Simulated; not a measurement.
# Sr3In2Cl2O5, PBE: a self-consistent calculation at fixed positions

Program: an electronic-structure code (development build), plane waves with its own PAW datasets. The cell is a known structure type with other elements put in, at an estimated volume. It was generated, and needn't be a real material.

## Input

Lengths are in Å, energies in eV and positions fractional. Keys for the starting density, mixing and convergence are left out.

```yaml
crystal:
  lattice:
    - [0.0, 4.113587, 0.0]
    - [4.113587, 0.0, 0.0]
    - [2.056794, 2.056794, -12.104584]
  atoms:
    - { symbol: Sr, position: [0.5, 0.5, 0.0] }
    - { symbol: Sr, position: [0.3386, 0.3386, 0.3228] }
    - { symbol: Sr, position: [0.6614, 0.6614, 0.6772] }
    - { symbol: In, position: [0.0822, 0.0822, 0.8356] }
    - { symbol: In, position: [0.9178, 0.9178, 0.1644] }
    - { symbol: Cl, position: [0.2053, 0.2053, 0.5894] }
    - { symbol: Cl, position: [0.7947, 0.7947, 0.4106] }
    - { symbol: O, position: [0.594, 0.094, 0.812] }
    - { symbol: O, position: [0.094, 0.594, 0.812] }
    - { symbol: O, position: [0.406, 0.906, 0.188] }
    - { symbol: O, position: [0.906, 0.406, 0.188] }
    - { symbol: O, position: [0.0, 0.0, 0.0] }
kpoints:
  mp_grid: { grid: [5, 5, 2], shift: [0.0, 0.0, 0.5] }
magnetization:
  spin_polarized: false
scf:
  occupations: { method: fermi_dirac }
  lower_state_search: "off"
hamiltonian:
  pseudopotentials: { kind: paw }
  xc: pbe
basis:
  ecutwfc: 420
```

## Result

- Free energy: -26837.8082 eV per cell, -2236.4840 eV per atom (its zero depends on the PAW datasets)
- Energy extrapolated to zero smearing: -26837.8082 eV per cell
- Valence electrons: 100
- k-points at the start of the run: 15
- Spin: not polarised

Electrons near each atom are the smooth valence density's integral over a sphere (radii in Å: Sr 1.40, In 1.40, Cl 1.28, O 0.95). The spheres may overlap, only waves up to 11 Å⁻¹ are summed, and the values aren't ionic charges.

| Atom | Electrons |
|---|---|
| Sr 1 | 7.94 |
| Sr 2 | 8.04 |
| Sr 3 | 8.04 |
| In 4 | 12.02 |
| In 5 | 12.02 |
| Cl 6 | 6.26 |
| Cl 7 | 6.26 |
| O 8 | 5.70 |
| O 9 | 5.70 |
| O 10 | 5.70 |
| O 11 | 5.70 |
| O 12 | 5.75 |

Long-wave Fourier components of the smooth valence density, as its integral over the cell times exp(-iG·r), in electrons:

| h k l | d, Å | Re | Im |
|---|---|---|---|
| 0 0 1 | 12.105 | 17.4 | 0.00 |
| 0 0 2 | 6.052 | -17.7 | 0.00 |
| 0 1 0 | 4.056 | 11.3 | 0.00 |
| 0 1 1 | 4.056 | 11.3 | 0.00 |
| 1 0 0 | 4.056 | 11.3 | 0.00 |
| 1 0 1 | 4.056 | 11.3 | 0.00 |
| 0 0 3 | 4.035 | -13.3 | 0.00 |
| 0 1 -1 | 3.665 | 4.49 | 0.00 |
| 1 0 -1 | 3.665 | 4.49 | 0.00 |
| 0 1 2 | 3.665 | 4.49 | 0.00 |
| 1 0 2 | 3.665 | 4.49 | 0.00 |
| 0 1 3 | 3.135 | -9.30 | 0.00 |
| 1 0 3 | 3.135 | -9.30 | 0.00 |
| 0 1 -2 | 3.135 | -9.30 | 0.00 |

This state isn't known to be the ground state.
